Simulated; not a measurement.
# IrP, PBE +U with spin-orbit coupling: a self-consistent calculation at fixed positions

Program: an electronic-structure code (development build), plane waves with its own PAW datasets. The cell is a known structure type with other elements put in, at an estimated volume. It was generated, and needn't be a real material.

## Input

Lengths are in Å, energies in eV and positions fractional. Keys for the starting density, mixing and convergence are left out.

```yaml
crystal:
  lattice:
    - [0.0, 2.58100303, 2.58100303]
    - [2.58100303, 0.0, 2.58100303]
    - [2.58100303, 2.58100303, 0.0]
  atoms:
    - { symbol: Ir, position: [0.0, 0.0, 0.0] }
    - { symbol: P, position: [0.5, 0.5, 0.5] }
kpoints:
  mp_grid: { grid: [6, 6, 6], shift: [0.0, 0.0, 0.0] }
magnetization:
  noncollinear: true
  spin_orbit: true
scf:
  occupations: { method: fermi_dirac, width: 0.0123 }
hamiltonian:
  pseudopotentials: { kind: paw_fr }
  xc: pbe
  hubbard:
    projectors: all-electron-ortho-atomic
    sites: [{ species: Ir, l: d, u_eff: 1.14 }]
basis:
  ecutwfc: 420
```

## Result

- Free energy: -12721.5650 eV per cell, -6360.7825 eV per atom (its zero depends on the PAW datasets)
- Energy extrapolated to zero smearing: -12721.5646 eV per cell
- Valence electrons: 22
- k-points at the start of the run: 16
- Spin: spinor wavefunctions, with every site's spin moment under 0.01 μB

Electrons near each atom are the smooth valence density's integral over a sphere (radii in Å: Ir 1.40, P 1.39). The spheres may overlap, only waves up to 11 Å⁻¹ are summed, and the values aren't ionic charges.

| Atom | Electrons |
|---|---|
| Ir 1 | 15.86 |
| P 2 | 4.54 |

Eigenvalues of the Hubbard occupation matrices (spin and orbital together):

- Ir 1 5d: 0.62 0.62 0.62 0.62 0.87 0.87 0.94 0.94 0.94 0.94

Long-wave Fourier components of the smooth valence density, as its integral over the cell times exp(-iG·r), in electrons:

| h k l | d, Å | Re | Im |
|---|---|---|---|
| 0 1 0 | 2.980 | 8.22 | 0.00 |
| 1 0 0 | 2.980 | 8.22 | 0.00 |
| 1 1 1 | 2.980 | 8.22 | 0.00 |
| 0 0 1 | 2.980 | 8.22 | 0.00 |
| 0 1 1 | 2.581 | 9.47 | 0.00 |
| 1 0 1 | 2.581 | 9.47 | 0.00 |
| 1 1 0 | 2.581 | 9.47 | 0.00 |
| 0 1 -1 | 1.825 | 4.85 | 0.00 |
| 1 0 -1 | 1.825 | 4.85 | 0.00 |
| 1 1 2 | 1.825 | 4.85 | 0.00 |
| 1 2 1 | 1.825 | 4.85 | 0.00 |
| 1 -1 0 | 1.825 | 4.85 | 0.00 |
| 2 1 1 | 1.825 | 4.85 | 0.00 |
| 0 2 1 | 1.556 | 3.37 | 0.00 |

This state isn't known to be the ground state.
